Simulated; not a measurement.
# Zn2Tb2, r2SCAN +U: a self-consistent calculation at fixed positions

Program: an electronic-structure code (development build), plane waves with its own PAW datasets. The cell matches entry 1541249 of the Crystallography Open Database, at 1.041 times its volume per atom.

## Input

Lengths are in Å, energies in eV and positions fractional. Keys for the starting density, mixing and convergence are left out.

```yaml
crystal:
  lattice:
    - [3.61851788, 3.61851788, 0.0]
    - [0.0, 3.61851788, 3.61851788]
    - [3.61851788, 0.0, 3.61851788]
  atoms:
    - { symbol: Zn, position: [0.25, 0.25, 0.25] }
    - { symbol: Zn, position: [0.75, 0.75, 0.75] }
    - { symbol: Tb, position: [0.0, 0.0, 0.0] }
    - { symbol: Tb, position: [0.5, 0.5, 0.5] }
kpoints:
  mp_grid: { grid: [4, 4, 4], shift: [0.0, 0.0, 0.0] }
magnetization:
  spin_polarized: true
scf:
  occupations: { method: gaussian, width: 0.0574 }
hamiltonian:
  pseudopotentials: { kind: paw }
  xc: r2scan
  hubbard:
    projectors: all-electron-ortho-atomic
    sites: [{ species: Tb, l: f, u_eff: 6.24 }]
basis:
  ecutwfc: 500
```

## Result

- Free energy: -26566.3385 eV per cell, -6641.5846 eV per atom (its zero depends on the PAW datasets)
- Energy extrapolated to zero smearing: -26566.3382 eV per cell
- Valence electrons: 62
- k-points at the start of the run: 8
- Spin: collinear
- Total spin moment of the cell: about 13.7 μB

Electrons near each atom are the smooth valence density's integral over a sphere (radii in Å: Zn 1.40, Tb 1.40). The spheres may overlap, only waves up to 11 Å⁻¹ are summed, and the values aren't ionic charges. The spin moments are the program's own, from other spheres that don't overlap.

| Atom | Electrons | Spin moment, μB |
|---|---|---|
| Zn 1 | 11.20 | 0.06 |
| Zn 2 | 11.20 | 0.06 |
| Tb 3 | 16.76 | 6.37 |
| Tb 4 | 16.76 | 6.37 |

Long-wave Fourier components of the smooth valence density, as its integral over the cell times exp(-iG·r), in electrons:

| h k l | d, Å | Re | Im |
|---|---|---|---|
| 0 1 1 | 3.619 | 7.44 | 0.00 |
| 1 0 1 | 3.619 | 7.44 | 0.00 |
| 1 1 0 | 3.619 | 7.44 | 0.00 |
| 0 1 -1 | 2.559 | 35.2 | 0.00 |
| 1 0 -1 | 2.559 | 35.2 | 0.00 |
| 1 1 2 | 2.559 | 35.2 | 0.00 |
| 1 2 1 | 2.559 | 35.2 | 0.00 |
| 1 -1 0 | 2.559 | 35.2 | 0.00 |
| 2 1 1 | 2.559 | 35.2 | 0.00 |
| 0 0 2 | 2.089 | 3.05 | 0.00 |
| 0 2 0 | 2.089 | 3.05 | 0.00 |
| 2 0 0 | 2.089 | 3.05 | 0.00 |
| 2 2 2 | 2.089 | 3.05 | 0.00 |
| 0 2 2 | 1.809 | 24.9 | 0.00 |

This state isn't known to be the ground state. An open f shell has many self-consistent states, and a run often ends in a higher one.
